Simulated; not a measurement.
# Zn2Th4, r2SCAN: a self-consistent calculation at fixed positions

Program: an electronic-structure code (development build), plane waves with its own PAW datasets. The cell is strained, with displaced atoms. It was generated, and needn't be a real material.

## Input

Lengths are in Å, energies in eV and positions fractional. Keys for the starting density, mixing and convergence are left out.

```yaml
crystal:
  lattice:
    - [0.076239, 0.012229, 5.752959]
    - [3.816545, -3.799668, 2.919549]
    - [3.748746, 3.808109, -2.816954]
  atoms:
    - { symbol: Zn, position: [0.341695, 0.940742, 0.039144] }
    - { symbol: Zn, position: [0.780118, 0.972447, 0.006515] }
    - { symbol: Th, position: [0.635991, 0.526405, 0.851373] }
    - { symbol: Th, position: [0.223043, 0.153078, 0.464538] }
    - { symbol: Th, position: [0.346772, 0.459633, 0.143873] }
    - { symbol: Th, position: [0.905422, 0.794128, 0.545276] }
kpoints:
  mp_grid: { grid: [4, 4, 4], shift: [0.0, 0.0, 0.5] }
magnetization:
  spin_polarized: false
scf:
  occupations: { method: fermi_dirac }
  lower_state_search: "off"
hamiltonian:
  pseudopotentials: { kind: paw }
  xc: r2scan
basis:
  ecutwfc: 500
```

## Result

- Free energy: -59629.2583 eV per cell, -9938.2097 eV per atom (its zero depends on the PAW datasets)
- Energy extrapolated to zero smearing: -59629.1474 eV per cell
- Valence electrons: 72
- k-points at the start of the run: 32
- Spin: not polarised

Electrons near each atom are the smooth valence density's integral over a sphere (radii in Å: Zn 1.40, Th 1.40). The spheres may overlap, only waves up to 11 Å⁻¹ are summed, and the values aren't ionic charges.

| Atom | Electrons |
|---|---|
| Zn 1 | 11.61 |
| Zn 2 | 11.42 |
| Th 3 | 8.66 |
| Th 4 | 8.56 |
| Th 5 | 8.61 |
| Th 6 | 8.58 |

Long-wave Fourier components of the smooth valence density, as the integral over the cell of the density times exp(-iG·r), in electrons:

| h k l | d, Å | Re | Im |
|---|---|---|---|
| 0 0 1 | 5.374 | 15.0 | -2.38 |
| 0 1 0 | 5.362 | 11.2 | 6.19 |
| 1 1 0 | 4.638 | -3.01 | 2.65 |
| 1 0 0 | 4.600 | -5.37 | -2.08 |
| 1 1 -1 | 4.581 | 3.96 | -2.68 |
| 1 0 -1 | 4.520 | -2.35 | 2.21 |
| 0 1 -1 | 3.810 | 10.1 | 7.02 |
| 0 1 1 | 3.782 | 3.09 | 0.97 |
| 1 1 1 | 2.954 | 5.99 | 1.05 |
| 1 0 1 | 2.951 | -16.2 | 4.19 |
| 1 2 0 | 2.946 | -8.72 | 0.27 |
| 1 2 -1 | 2.937 | 12.7 | 0.87 |
| 1 -1 0 | 2.916 | 7.34 | -0.68 |
| 1 1 -2 | 2.910 | -10.9 | 0.94 |

This state isn't known to be the ground state.
